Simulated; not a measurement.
# SnSbAu2Na4, r2SCAN: a self-consistent calculation at fixed positions

Program: an electronic-structure code (development build), plane waves with its own PAW datasets. The cell is a crystal's, with a point defect. It was generated, and needn't be a real material.

## Input

Lengths are in Å, energies in eV and positions fractional. Keys for the starting density, mixing and convergence are left out.

```yaml
crystal:
  lattice:
    - [4.503461, 3.571483, 0.030382]
    - [4.588379, -3.675682, -0.249193]
    - [0.137738, -0.215947, -5.803685]
  atoms:
    - { symbol: Sn, position: [0.204371, 0.803297, 0.754297] }
    - { symbol: Sb, position: [0.792013, 0.207684, 0.248062] }
    - { symbol: Au, position: [0.492405, 0.499991, 0.008424] }
    - { symbol: Au, position: [0.498773, 0.4949, 0.500785] }
    - { symbol: Na, position: [0.661649, 0.973866, 0.74235] }
    - { symbol: Na, position: [0.334715, 0.030681, 0.255314] }
    - { symbol: Na, position: [0.994192, 0.646956, 0.250217] }
    - { symbol: Na, position: [0.016492, 0.341332, 0.758467] }
kpoints:
  mp_grid: { grid: [3, 3, 3], shift: [0.5, 0.5, 0.0] }
magnetization:
  spin_polarized: false
scf:
  occupations: { method: fermi_dirac }
  lower_state_search: "off"
hamiltonian:
  pseudopotentials: { kind: paw }
  xc: r2scan
basis:
  ecutwfc: 500
```

## Result

- Free energy: -44821.8454 eV per cell, -5602.7307 eV per atom (its zero depends on the PAW datasets)
- Energy extrapolated to zero smearing: -44821.7853 eV per cell
- Valence electrons: 103
- k-points at the start of the run: 14
- Spin: not polarised

Electrons near each atom are the smooth valence density's integral over a sphere (radii in Å: Sn 1.40, Sb 1.40, Au 1.40, Na 1.40). The spheres may overlap, only waves up to 11 Å⁻¹ are summed, and the values aren't ionic charges.

| Atom | Electrons |
|---|---|
| Sn 1 | 12.42 |
| Sb 2 | 13.33 |
| Au 3 | 18.05 |
| Au 4 | 17.90 |
| Na 5 | 8.29 |
| Na 6 | 8.28 |
| Na 7 | 8.28 |
| Na 8 | 8.28 |

Long-wave Fourier components of the smooth valence density, as its integral over the cell times exp(-iG·r), in electrons:

| h k l | d, Å | Re | Im |
|---|---|---|---|
| 0 0 1 | 5.786 | 0.19 | -1.68 |
| 0 1 0 | 5.714 | -19.2 | -2.19 |
| 1 0 0 | 5.601 | -18.5 | -0.63 |
| 1 1 0 | 4.541 | 33.3 | 0.84 |
| 0 1 1 | 4.258 | -11.9 | 1.93 |
| 1 0 -1 | 4.085 | -7.97 | -1.35 |
| 1 0 1 | 3.967 | 9.45 | -0.34 |
| 0 1 -1 | 3.897 | 9.76 | -1.36 |
| 1 1 1 | 3.656 | 1.39 | -1.68 |
| 1 -1 0 | 3.615 | -1.90 | 0.41 |
| 1 1 -1 | 3.494 | -0.40 | 1.08 |
| 1 -1 -1 | 3.175 | 14.1 | 0.00 |
| 1 -1 1 | 2.968 | -14.6 | 2.00 |
| 0 0 2 | 2.893 | -20.0 | -0.59 |

This state isn't known to be the ground state.
